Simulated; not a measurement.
# Sb2Na2Ti2O, PBEsol +U: a self-consistent calculation at fixed positions

Program: an electronic-structure code (development build), plane waves with its own PAW datasets. The cell is strained, with displaced atoms. It was generated, and needn't be a real material.

## Input

Lengths are in Å, energies in eV and positions fractional. Keys for the starting density, mixing and convergence are left out.

```yaml
crystal:
  lattice:
    - [-0.01587, 4.107154, 0.023655]
    - [4.20289, -0.01587, -0.058008]
    - [2.20916, 1.998482, -8.436284]
  atoms:
    - { symbol: Sb, position: [0.080825, 0.096291, 0.767973] }
    - { symbol: Sb, position: [0.897037, 0.881043, 0.255214] }
    - { symbol: Na, position: [0.307232, 0.314529, 0.374193] }
    - { symbol: Na, position: [0.68017, 0.673758, 0.637825] }
    - { symbol: Ti, position: [0.523635, 0.004601, 0.996436], spin: 0.3 }
    - { symbol: Ti, position: [0.014289, 0.508336, 0.006161], spin: 0.3 }
    - { symbol: O, position: [0.517777, 0.520693, 0.995997] }
kpoints:
  mp_grid: { grid: [5, 5, 2], shift: [0.5, 0.5, 0.0] }
magnetization:
  spin_polarized: true
scf:
  occupations: { method: fermi_dirac }
hamiltonian:
  pseudopotentials: { kind: paw }
  xc: pbesol
  hubbard:
    projectors: all-electron-ortho-atomic
    sites: [{ species: Ti, l: d, u_eff: 4.8 }]
    double_counting: amf
basis:
  ecutwfc: 420
```

## Result

- Free energy: -21283.0165 eV per cell, -3040.4309 eV per atom (its zero depends on the PAW datasets)
- Energy extrapolated to zero smearing: -21282.9987 eV per cell
- Valence electrons: 78
- k-points at the start of the run: 26
- Spin: collinear
- Total spin moment of the cell: about 0.0 μB

Electrons near each atom are the smooth valence density's integral over a sphere (radii in Å: Sb 1.40, Na 1.40, Ti 1.40, O 0.95). The spheres may overlap, only waves up to 11 Å⁻¹ are summed, and the values aren't ionic charges. The spin moments are the program's own, from other spheres that don't overlap.

| Atom | Electrons | Spin moment, μB |
|---|---|---|
| Sb 1 | 13.31 | 0.00 |
| Sb 2 | 13.22 | 0.01 |
| Na 3 | 8.29 | 0.00 |
| Na 4 | 8.28 | 0.00 |
| Ti 5 | 11.06 | -0.34 |
| Ti 6 | 11.08 | 0.34 |
| O 7 | 5.71 | 0.00 |

Long-wave Fourier components of the smooth valence density, as its integral over the cell times exp(-iG·r), in electrons:

| h k l | d, Å | Re | Im |
|---|---|---|---|
| 0 0 1 | 8.416 | 17.6 | 0.32 |
| 0 0 2 | 4.208 | -0.34 | 3.34 |
| 0 1 1 | 4.103 | 4.02 | 1.30 |
| 0 1 0 | 4.051 | 5.85 | 1.86 |
| 1 0 0 | 4.000 | 7.69 | 2.13 |
| 1 0 1 | 3.980 | 1.53 | 0.37 |
| 0 1 2 | 3.408 | -5.86 | 2.14 |
| 1 0 -1 | 3.332 | -1.32 | 1.19 |
| 0 1 -1 | 3.320 | -2.76 | -0.23 |
| 1 0 2 | 3.296 | -6.74 | 0.49 |
| 1 -1 0 | 2.948 | 20.7 | 1.23 |
| 1 1 1 | 2.926 | 20.0 | 3.12 |
| 1 -1 -1 | 2.806 | -16.3 | 0.75 |
| 0 0 3 | 2.805 | 26.2 | -0.71 |

This state isn't known to be the ground state.
